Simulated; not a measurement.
# Yb2Ni4Ge4, PBE +U: a self-consistent calculation at fixed positions

Program: an electronic-structure code (development build), plane waves with its own PAW datasets. The cell is strained, with displaced atoms. It was generated, and needn't be a real material.

## Input

Lengths are in Å, energies in eV and positions fractional. Keys for the starting density, mixing and convergence are left out.

```yaml
crystal:
  lattice:
    - [-2.163474, 2.024239, 5.031436]
    - [4.266516, -0.040274, -0.008286]
    - [2.082926, 6.025843, -5.045278]
  atoms:
    - { symbol: Yb, position: [0.992801, 0.017896, 0.990642] }
    - { symbol: Yb, position: [0.49804, 0.995128, 0.500857] }
    - { symbol: Ni, position: [0.100116, 0.237255, 0.643061] }
    - { symbol: Ni, position: [0.608744, 0.234136, 0.156653] }
    - { symbol: Ni, position: [0.386113, 0.749413, 0.876759] }
    - { symbol: Ni, position: [0.889666, 0.761048, 0.384963] }
    - { symbol: Ge, position: [0.071509, 0.359651, 0.304969] }
    - { symbol: Ge, position: [0.57529, 0.318352, 0.811076] }
    - { symbol: Ge, position: [0.434444, 0.648979, 0.17541] }
    - { symbol: Ge, position: [0.967905, 0.61099, 0.702484] }
kpoints:
  mp_grid: { grid: [4, 5, 3], shift: [0.5, 0.5, 0.0] }
magnetization:
  spin_polarized: true
scf:
  occupations: { method: fermi_dirac }
hamiltonian:
  pseudopotentials: { kind: paw }
  xc: pbe
  hubbard:
    projectors: all-electron-ortho-atomic
    sites: [{ species: Ni, l: d, u_eff: 1.63 }]
basis:
  ecutwfc: 420
```

## Result

- Free energy: -68130.5483 eV per cell, -6813.0548 eV per atom (its zero depends on the PAW datasets)
- Energy extrapolated to zero smearing: -68130.3555 eV per cell
- Valence electrons: 176
- k-points at the start of the run: 30
- Spin: collinear, with every site's spin moment under 0.01 μB

Electrons near each atom are the smooth valence density's integral over a sphere (radii in Å: Yb 1.40, Ni 1.38, Ge 1.40). The spheres may overlap, only waves up to 11 Å⁻¹ are summed, and the values aren't ionic charges.

| Atom | Electrons |
|---|---|
| Yb 1 | 22.01 |
| Yb 2 | 21.97 |
| Ni 3 | 17.71 |
| Ni 4 | 17.69 |
| Ni 5 | 17.90 |
| Ni 6 | 17.66 |
| Ge 7 | 13.09 |
| Ge 8 | 13.10 |
| Ge 9 | 13.27 |
| Ge 10 | 13.35 |

Long-wave Fourier components of the smooth valence density, as the integral over the cell of the density times exp(-iG·r), in electrons:

| h k l | d, Å | Re | Im |
|---|---|---|---|
| 0 0 1 | 7.482 | 0.70 | 1.86 |
| 1 0 0 | 5.144 | 1.66 | -1.06 |
| 1 0 -1 | 5.031 | -22.0 | -7.66 |
| 1 -1 -1 | 3.933 | 9.37 | 8.54 |
| 0 1 0 | 3.922 | 14.6 | -4.06 |
| 0 0 2 | 3.741 | -1.83 | 3.03 |
| 1 -1 0 | 3.735 | -7.88 | 6.29 |
| 1 0 1 | 3.732 | 4.51 | 3.91 |
| 0 1 1 | 3.673 | 0.50 | -0.81 |
| 1 0 -2 | 3.605 | 1.67 | -2.17 |
| 0 1 -1 | 3.304 | -1.78 | -1.19 |
| 1 -1 -2 | 3.273 | 3.96 | 1.08 |
| 1 -1 1 | 2.956 | 14.7 | 2.42 |
| 0 1 2 | 2.899 | 16.4 | 13.5 |

This state isn't known to be the ground state.
